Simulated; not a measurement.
# GeMn3C, HSE06: a self-consistent calculation at fixed positions

Program: an electronic-structure code (development build), plane waves with its own PAW datasets. The cell is a known structure type with other elements put in, then strained and with its atoms displaced. It was generated, and needn't be a real material.

## Input

Lengths are in Å, energies in eV and positions fractional. Keys for the starting density, mixing and convergence are left out.

```yaml
crystal:
  lattice:
    - [4.029964, 0.035295, -0.047521]
    - [0.035295, 3.974153, 0.016436]
    - [-0.047521, 0.016436, 3.995569]
  atoms:
    - { symbol: Ge, position: [0.024273, 0.97165, 0.977972] }
    - { symbol: Mn, position: [0.000197, 0.454583, 0.483637] }
    - { symbol: Mn, position: [0.514824, 0.989657, 0.527165] }
    - { symbol: Mn, position: [0.500531, 0.489506, 0.982912] }
    - { symbol: C, position: [0.496631, 0.539314, 0.510883] }
kpoints:
  mp_grid: { grid: [3, 3, 3], shift: [0, 0, 0] }
magnetization:
  spin_polarized: false
scf:
  occupations: { method: fermi_dirac }
hamiltonian:
  pseudopotentials: { kind: paw }
  xc: hse06
basis:
  ecutwfc: 420
```

## Result

The hybrid ran on the mesh above. Its free energy and density were then corrected to a 5×5×5 mesh, by adding the change that a PBE run showed between the two meshes.

- Free energy: -16233.4969 eV per cell, -3246.6994 eV per atom (its zero depends on the PAW datasets)
- Valence electrons: 63
- k-points at the start of the run: 14
- Spin: not polarised

Electrons near each atom are the smooth valence density's integral over a sphere (radii in Å: Ge 1.40, Mn 1.40, C 1.06). The spheres may overlap, only waves up to 11 Å⁻¹ are summed, and the values aren't ionic charges.

| Atom | Electrons |
|---|---|
| Ge 1 | 12.78 |
| Mn 2 | 14.68 |
| Mn 3 | 14.96 |
| Mn 4 | 14.81 |
| C 5 | 4.12 |

Long-wave Fourier components of the smooth valence density, as its integral over the cell times exp(-iG·r), in electrons:

| h k l | d, Å | Re | Im |
|---|---|---|---|
| 1 0 0 | 4.029 | -3.99 | -0.60 |
| 0 0 1 | 3.995 | -3.82 | 3.86 |
| 0 1 0 | 3.974 | -3.48 | -0.72 |
| 1 0 -1 | 2.871 | 1.16 | 0.49 |
| 1 1 0 | 2.854 | 1.80 | -2.21 |
| 0 1 1 | 2.829 | 0.32 | 5.34 |
| 0 1 -1 | 2.805 | 1.53 | -0.13 |
| 1 -1 0 | 2.804 | 1.36 | 1.33 |
| 1 0 1 | 2.803 | 1.19 | -4.94 |
| 1 1 -1 | 2.334 | 32.0 | 1.74 |
| 1 -1 -1 | 2.320 | 30.6 | -8.90 |
| 1 1 1 | 2.311 | 31.1 | 4.81 |
| 1 -1 1 | 2.271 | 30.9 | -5.77 |
| 2 0 0 | 2.014 | 30.6 | -3.60 |

This state isn't known to be the ground state.
